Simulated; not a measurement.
# Os4H, r2SCAN: a self-consistent calculation at fixed positions

Program: an electronic-structure code (development build), plane waves with its own PAW datasets. The cell is a known structure type with other elements put in, at an estimated volume. It was generated, and needn't be a real material.

## Input

Lengths are in Å, energies in eV and positions fractional. Keys for the starting density, mixing and convergence are left out.

```yaml
crystal:
  lattice:
    - [0.0, 0.0, 3.563751]
    - [2.873669, -2.873669, 1.781876]
    - [2.873669, 2.873669, -1.781876]
  atoms:
    - { symbol: Os, position: [0.4, 0.8, 0.6] }
    - { symbol: Os, position: [0.2, 0.4, 0.8] }
    - { symbol: Os, position: [0.6, 0.2, 0.4] }
    - { symbol: Os, position: [0.8, 0.6, 0.2] }
    - { symbol: H, position: [0.0, 0.0, 0.0] }
kpoints:
  mp_grid: { grid: [6, 5, 5], shift: [0.5, 0.0, 0.0] }
magnetization:
  spin_polarized: false
scf:
  occupations: { method: methfessel_paxton, width: 0.0101 }
  lower_state_search: "off"
hamiltonian:
  pseudopotentials: { kind: paw }
  xc: r2scan
basis:
  ecutwfc: 500
```

## Result

- Free energy: -45601.3124 eV per cell, -9120.2625 eV per atom (its zero depends on the PAW datasets)
- Energy extrapolated to zero smearing: -45601.3124 eV per cell
- Valence electrons: 65
- k-points at the start of the run: 75
- Spin: not polarised

Electrons near each atom are the smooth valence density's integral over a sphere (radii in Å: Os 1.40, H 0.66). The spheres may overlap, only waves up to 11 Å⁻¹ are summed, and the values aren't ionic charges.

| Atom | Electrons |
|---|---|
| Os 1 | 15.57 |
| Os 2 | 15.57 |
| Os 3 | 15.57 |
| Os 4 | 15.57 |
| H 5 | 0.47 |

Long-wave Fourier components of the smooth valence density, as its integral over the cell times exp(-iG·r), in electrons:

| h k l | d, Å | Re | Im |
|---|---|---|---|
| 0 0 1 | 4.064 | -10.9 | 0.00 |
| 0 1 0 | 4.064 | -10.9 | 0.00 |
| 1 0 0 | 3.029 | -8.60 | 0.00 |
| 1 0 -1 | 3.029 | -8.60 | 0.00 |
| 1 1 0 | 3.029 | -8.60 | 0.00 |
| 1 1 -1 | 3.029 | -8.60 | 0.00 |
| 0 1 1 | 2.874 | -8.07 | 0.00 |
| 0 1 -1 | 2.874 | -8.07 | 0.00 |
| 1 0 -2 | 2.085 | -5.08 | 0.00 |
| 1 0 1 | 2.085 | 22.3 | 0.00 |
| 1 1 -2 | 2.085 | 22.3 | 0.00 |
| 1 1 1 | 2.085 | -5.08 | 0.00 |
| 1 2 0 | 2.085 | 22.3 | 0.00 |
| 1 2 -1 | 2.085 | -5.08 | 0.00 |

This state isn't known to be the ground state.
